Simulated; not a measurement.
# In4La2As4, a composed functional: a self-consistent calculation at fixed positions

Program: an electronic-structure code (development build), plane waves with its own PAW datasets. The cell is a known structure type with other elements put in, then strained and with its atoms displaced. It was generated, and needn't be a real material.

## Input

Lengths are in Å, energies in eV and positions fractional. Keys for the starting density, mixing and convergence are left out.

```yaml
crystal:
  lattice:
    - [2.156184, 3.800609, -0.115248]
    - [-1.976317, 3.696763, 0.128813]
    - [-1.046835, 0.033593, 18.790393]
  atoms:
    - { symbol: In, position: [0.37323, 0.29683, 0.175987] }
    - { symbol: In, position: [0.620414, 0.655271, 0.674353] }
    - { symbol: In, position: [0.359395, 0.355513, 0.330243] }
    - { symbol: In, position: [0.690136, 0.663621, 0.835044] }
    - { symbol: La, position: [0.939932, 0.040742, 0.00482] }
    - { symbol: La, position: [0.981556, 0.942472, 0.501071] }
    - { symbol: As, position: [0.318489, 0.333624, 0.610704] }
    - { symbol: As, position: [0.674038, 0.606718, 0.110885] }
    - { symbol: As, position: [0.319986, 0.335303, 0.887694] }
    - { symbol: As, position: [0.663334, 0.700274, 0.388534] }
kpoints:
  mp_grid: { grid: [5, 5, 1], shift: [0.0, 0.5, 0.0] }
magnetization:
  spin_polarized: false
scf:
  occupations: { method: fermi_dirac, width: 0.0186 }
  lower_state_search: "off"
hamiltonian:
  pseudopotentials: { kind: paw }
  xc: { exchange: { rpbe: 0.29, rpw86: 0.71 }, correlation: pbe }
basis:
  ecutwfc: 420
```

## Result

- Free energy: -54652.3986 eV per cell, -5465.2399 eV per atom (its zero depends on the PAW datasets)
- Energy extrapolated to zero smearing: -54652.3961 eV per cell
- Valence electrons: 134
- k-points at the start of the run: 13
- Spin: not polarised

Electrons near each atom are the smooth valence density's integral over a sphere (radii in Å: In 1.40, La 1.40, As 1.40). The spheres may overlap, only waves up to 11 Å⁻¹ are summed, and the values aren't ionic charges.

| Atom | Electrons |
|---|---|
| In 1 | 11.46 |
| In 2 | 11.47 |
| In 3 | 11.53 |
| In 4 | 11.54 |
| La 5 | 8.19 |
| La 6 | 8.20 |
| As 7 | 14.20 |
| As 8 | 14.16 |
| As 9 | 14.21 |
| As 10 | 14.20 |

Long-wave Fourier components of the smooth valence density, as its integral over the cell times exp(-iG·r), in electrons:

| h k l | d, Å | Re | Im |
|---|---|---|---|
| 0 0 1 | 18.696 | 0.15 | -0.45 |
| 0 0 2 | 9.348 | 2.51 | 0.62 |
| 0 0 3 | 6.232 | -0.22 | 0.67 |
| 0 0 4 | 4.674 | -49.2 | -0.12 |
| 1 1 0 | 3.745 | -25.7 | 2.73 |
| 0 0 5 | 3.739 | -0.75 | -1.88 |
| 1 0 -1 | 3.680 | -0.78 | 0.87 |
| 1 0 0 | 3.680 | -31.9 | 2.92 |
| 1 1 1 | 3.678 | 5.20 | -6.72 |
| 1 1 -1 | 3.667 | -1.66 | -1.46 |
| 1 0 -2 | 3.546 | 19.0 | 1.00 |
| 1 0 1 | 3.545 | 3.39 | 6.20 |
| 0 1 1 | 3.535 | -4.83 | -6.59 |
| 0 1 0 | 3.530 | -31.0 | -1.71 |

This state isn't known to be the ground state.
